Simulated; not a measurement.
# F6RePb2, r2SCAN +U: a self-consistent calculation at fixed positions

Program: an electronic-structure code (development build), plane waves with its own PAW datasets. The cell is a known structure type with other elements put in, at an estimated volume. It was generated, and needn't be a real material.

## Input

Lengths are in Å, energies in eV and positions fractional. Keys for the starting density, mixing and convergence are left out.

```yaml
crystal:
  lattice:
    - [2.87283936, 4.97589983, 0.0]
    - [-2.87283936, 4.97589983, 0.0]
    - [0.0, 0.0, 4.50643338]
  atoms:
    - { symbol: F, position: [0.1617, 0.6766, 0.7724] }
    - { symbol: F, position: [0.1617, 0.1617, 0.7724] }
    - { symbol: F, position: [0.6766, 0.1617, 0.7724] }
    - { symbol: F, position: [0.8383, 0.3234, 0.2276] }
    - { symbol: F, position: [0.3234, 0.8383, 0.2276] }
    - { symbol: F, position: [0.8383, 0.8383, 0.2276] }
    - { symbol: Re, position: [0.0, 0.0, 0.0], spin: 2.0 }
    - { symbol: Pb, position: [0.3333, 0.3334, 0.3007] }
    - { symbol: Pb, position: [0.6667, 0.6666, 0.6993] }
kpoints:
  mp_grid: { grid: [4, 4, 4], shift: [0.0, 0.0, 0.5] }
magnetization:
  spin_polarized: true
scf:
  occupations: { method: gaussian, width: 0.0355 }
hamiltonian:
  pseudopotentials: { kind: paw }
  xc: r2scan
  hubbard:
    projectors: all-electron-ortho-atomic
    sites: [{ species: Re, l: d, u_eff: 3.81 }]
basis:
  ecutwfc: 500
```

## Result

- Free energy: -39577.1485 eV per cell, -4397.4609 eV per atom (its zero depends on the PAW datasets)
- Energy extrapolated to zero smearing: -39577.1478 eV per cell
- Valence electrons: 85
- k-points at the start of the run: 20
- Spin: collinear
- Total spin moment of the cell: about 2.1 μB

Electrons near each atom are the smooth valence density's integral over a sphere (radii in Å: F 0.96, Re 1.40, Pb 1.40). The spheres may overlap, only waves up to 11 Å⁻¹ are summed, and the values aren't ionic charges. The spin moments are the program's own, from other spheres that don't overlap.

| Atom | Electrons | Spin moment, μB |
|---|---|---|
| F 1 | 6.81 | 0.03 |
| F 2 | 6.80 | 0.04 |
| F 3 | 6.80 | 0.04 |
| F 4 | 6.81 | 0.03 |
| F 5 | 6.80 | 0.04 |
| F 6 | 6.80 | 0.04 |
| Re 7 | 14.81 | 0.94 |
| Pb 8 | 11.71 | 0.01 |
| Pb 9 | 11.71 | 0.01 |

Eigenvalues of the Hubbard occupation matrices (spin up; spin down):

- Re 7 5d: 0.26 0.26 0.98 0.98 0.99; 0.12 0.13 0.24 0.25 0.94

Long-wave Fourier components of the smooth valence density, as its integral over the cell times exp(-iG·r), in electrons:

| h k l | d, Å | Re | Im |
|---|---|---|---|
| 0 1 0 | 4.976 | 8.89 | 0.00 |
| 1 0 0 | 4.976 | 8.90 | 0.00 |
| 1 1 0 | 4.976 | 8.90 | 0.00 |
| 0 0 1 | 4.506 | 10.1 | 0.00 |
| 0 1 1 | 3.340 | 8.20 | 0.00 |
| 0 1 -1 | 3.340 | 16.9 | 0.00 |
| 1 0 1 | 3.340 | 8.33 | 0.00 |
| 1 0 -1 | 3.340 | 16.8 | 0.00 |
| 1 1 1 | 3.340 | 16.8 | 0.00 |
| 1 1 -1 | 3.340 | 8.33 | 0.00 |
| 1 2 0 | 2.873 | 11.4 | 0.00 |
| 1 -1 0 | 2.873 | 11.4 | 0.00 |
| 2 1 0 | 2.873 | 11.3 | 0.00 |
| 0 2 0 | 2.488 | -14.0 | 0.00 |

This state isn't known to be the ground state.
